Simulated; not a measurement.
# I2Bi2O2, r2SCAN: a self-consistent calculation at fixed positions

Program: an electronic-structure code (development build), plane waves with its own PAW datasets. The cell is a known structure type with other elements put in, then strained and with its atoms displaced. It was generated, and needn't be a real material.

## Input

Lengths are in Å, energies in eV and positions fractional. Keys for the starting density, mixing and convergence are left out.

```yaml
crystal:
  lattice:
    - [4.114248, 0.00126, -0.197048]
    - [0.00126, 4.136788, 0.032837]
    - [-0.452163, 0.07535, 9.531482]
  atoms:
    - { symbol: I, position: [0.250989, 0.228475, 0.639441] }
    - { symbol: I, position: [0.760255, 0.751827, 0.353672] }
    - { symbol: Bi, position: [0.225404, 0.254823, 0.221349] }
    - { symbol: Bi, position: [0.707431, 0.732711, 0.800474] }
    - { symbol: O, position: [0.790194, 0.261302, 0.014816] }
    - { symbol: O, position: [0.265483, 0.719603, 0.987723] }
kpoints:
  mp_grid: { grid: [5, 4, 2], shift: [0.0, 0.0, 0.5] }
magnetization:
  spin_polarized: false
scf:
  occupations: { method: gaussian, width: 0.0396 }
  lower_state_search: "off"
hamiltonian:
  pseudopotentials: { kind: paw }
  xc: r2scan
basis:
  ecutwfc: 500
```

## Result

- Free energy: -41009.7617 eV per cell, -6834.9603 eV per atom (its zero depends on the PAW datasets)
- Energy extrapolated to zero smearing: -41009.7616 eV per cell
- Valence electrons: 76
- k-points at the start of the run: 20
- Spin: not polarised

Electrons near each atom are the smooth valence density's integral over a sphere (radii in Å: I 1.40, Bi 1.40, O 0.95). The spheres may overlap, only waves up to 11 Å⁻¹ are summed, and the values aren't ionic charges.

| Atom | Electrons |
|---|---|
| I 1 | 15.12 |
| I 2 | 15.12 |
| Bi 3 | 12.46 |
| Bi 4 | 12.43 |
| O 5 | 5.34 |
| O 6 | 5.32 |

Long-wave Fourier components of the smooth valence density, as its integral over the cell times exp(-iG·r), in electrons:

| h k l | d, Å | Re | Im |
|---|---|---|---|
| 0 0 1 | 9.498 | -1.26 | -0.97 |
| 0 0 2 | 4.749 | -14.2 | 2.17 |
| 0 1 0 | 4.136 | -0.90 | -0.05 |
| 1 0 0 | 4.100 | 0.37 | -0.45 |
| 1 0 -1 | 3.902 | -1.72 | 6.25 |
| 0 1 1 | 3.815 | -3.45 | 1.93 |
| 0 1 -1 | 3.771 | -2.16 | 1.13 |
| 1 0 1 | 3.641 | 1.48 | -3.10 |
| 1 0 -2 | 3.261 | 28.2 | 1.45 |
| 0 0 3 | 3.166 | 17.2 | 3.28 |
| 0 1 2 | 3.144 | -30.0 | -1.68 |
| 0 1 -2 | 3.095 | 28.7 | 1.89 |
| 1 0 2 | 2.967 | -23.9 | -1.00 |
| 1 1 0 | 2.915 | -25.8 | -5.21 |

This state isn't known to be the ground state.
